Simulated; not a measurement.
# K2CrCl4, r2SCAN: a self-consistent calculation at fixed positions

Program: an electronic-structure code (development build), plane waves with its own PAW datasets. The cell is a known structure type with other elements put in, at an estimated volume. It was generated, and needn't be a real material.

## Input

Lengths are in Å, energies in eV and positions fractional. Keys for the starting density, mixing and convergence are left out.

```yaml
crystal:
  lattice:
    - [0.0, 5.04161691, 0.0]
    - [5.04161691, 0.0, 0.0]
    - [2.52080846, 2.52080846, -8.08959035]
  atoms:
    - { symbol: K, position: [0.357, 0.357, 0.286] }
    - { symbol: K, position: [0.643, 0.643, 0.714] }
    - { symbol: Cr, position: [0.0, 0.0, 0.0] }
    - { symbol: Cl, position: [0.149, 0.149, 0.702] }
    - { symbol: Cl, position: [0.851, 0.851, 0.298] }
    - { symbol: Cl, position: [0.5, 0.0, 0.0] }
    - { symbol: Cl, position: [0.0, 0.5, 0.0] }
kpoints:
  mp_grid: { grid: [4, 4, 3], shift: [0.0, 0.0, 0.5] }
magnetization:
  spin_polarized: false
scf:
  occupations: { method: cold, width: 0.1235 }
  lower_state_search: "off"
hamiltonian:
  pseudopotentials: { kind: paw }
  xc: r2scan
basis:
  ecutwfc: 500
```

## Result

- Free energy: -10811.7895 eV per cell, -1544.5414 eV per atom (its zero depends on the PAW datasets)
- Energy extrapolated to zero smearing: -10811.7869 eV per cell
- Valence electrons: 60
- k-points at the start of the run: 17
- Spin: not polarised

Electrons near each atom are the smooth valence density's integral over a sphere (radii in Å: K 1.40, Cr 1.40, Cl 1.28). The spheres may overlap, only waves up to 11 Å⁻¹ are summed, and the values aren't ionic charges.

| Atom | Electrons |
|---|---|
| K 1 | 7.78 |
| K 2 | 7.78 |
| Cr 3 | 13.03 |
| Cl 4 | 6.24 |
| Cl 5 | 6.24 |
| Cl 6 | 6.26 |
| Cl 7 | 6.26 |

Long-wave Fourier components of the smooth valence density, as its integral over the cell times exp(-iG·r), in electrons:

| h k l | d, Å | Re | Im |
|---|---|---|---|
| 0 0 1 | 8.090 | 18.5 | 0.00 |
| 0 1 0 | 4.813 | 9.61 | 0.00 |
| 0 1 1 | 4.813 | 9.61 | 0.00 |
| 1 0 0 | 4.813 | 9.61 | 0.00 |
| 1 0 1 | 4.813 | 9.61 | 0.00 |
| 0 0 2 | 4.045 | 1.19 | 0.00 |
| 0 1 2 | 3.683 | 12.4 | 0.00 |
| 0 1 -1 | 3.683 | 12.4 | 0.00 |
| 1 0 2 | 3.683 | 12.4 | 0.00 |
| 1 0 -1 | 3.683 | 12.4 | 0.00 |
| 1 1 1 | 3.565 | 21.8 | 0.00 |
| 1 -1 0 | 3.565 | 21.8 | 0.00 |
| 1 1 2 | 3.262 | -2.88 | 0.00 |
| 1 1 0 | 3.262 | -2.88 | 0.00 |

This state isn't known to be the ground state.
